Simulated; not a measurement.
# Mn2V2Cl2, PBE: a self-consistent calculation at fixed positions

Program: an electronic-structure code (development build), plane waves with its own PAW datasets. The cell is a known structure type with other elements put in, at an estimated volume. It was generated, and needn't be a real material.

## Input

Lengths are in Å, energies in eV and positions fractional. Keys for the starting density, mixing and convergence are left out.

```yaml
crystal:
  lattice:
    - [3.883322, 0.0, 0.0]
    - [0.0, 3.883322, 0.0]
    - [0.0, 0.0, 6.763991]
  atoms:
    - { symbol: Mn, position: [0.0, 0.5, 0.351] }
    - { symbol: Mn, position: [0.5, 0.0, 0.649] }
    - { symbol: V, position: [0.0, 0.0, 0.0] }
    - { symbol: V, position: [0.5, 0.5, 0.0] }
    - { symbol: Cl, position: [0.0, 0.5, 0.727] }
    - { symbol: Cl, position: [0.5, 0.0, 0.273] }
kpoints:
  mp_grid: { grid: [5, 5, 3], shift: [0.5, 0.5, 0.5] }
magnetization:
  spin_polarized: false
scf:
  occupations: { method: fermi_dirac, width: 0.0313 }
  lower_state_search: "off"
hamiltonian:
  pseudopotentials: { kind: paw }
  xc: pbe
basis:
  ecutwfc: 420
```

## Result

- Free energy: -15774.5959 eV per cell, -2629.0993 eV per atom (its zero depends on the PAW datasets)
- Energy extrapolated to zero smearing: -15774.5603 eV per cell
- Valence electrons: 70
- k-points at the start of the run: 12
- Spin: not polarised

Electrons near each atom are the smooth valence density's integral over a sphere (radii in Å: Mn 1.40, V 1.40, Cl 1.28). The spheres may overlap, only waves up to 11 Å⁻¹ are summed, and the values aren't ionic charges.

| Atom | Electrons |
|---|---|
| Mn 1 | 14.05 |
| Mn 2 | 14.05 |
| V 3 | 12.00 |
| V 4 | 12.00 |
| Cl 5 | 6.25 |
| Cl 6 | 6.25 |

Long-wave Fourier components of the smooth valence density, as its integral over the cell times exp(-iG·r), in electrons:

| h k l | d, Å | Re | Im |
|---|---|---|---|
| 0 0 1 | 6.764 | 5.40 | 0.00 |
| 0 0 2 | 3.382 | 3.83 | 0.00 |
| 0 1 1 | 3.368 | 0.00 | 10.2 |
| 0 1 -1 | 3.368 | 0.00 | -10.2 |
| 1 0 1 | 3.368 | 0.00 | -10.2 |
| 1 0 -1 | 3.368 | 0.00 | 10.2 |
| 1 1 0 | 2.746 | -10.2 | 0.00 |
| 1 -1 0 | 2.746 | -10.2 | 0.00 |
| 0 1 2 | 2.550 | 0.00 | -16.2 |
| 0 1 -2 | 2.550 | 0.00 | 16.2 |
| 1 0 2 | 2.550 | 0.00 | 16.2 |
| 1 0 -2 | 2.550 | 0.00 | -16.2 |
| 1 1 1 | 2.544 | 26.2 | 0.00 |
| 1 1 -1 | 2.544 | 26.2 | 0.00 |

This state isn't known to be the ground state.
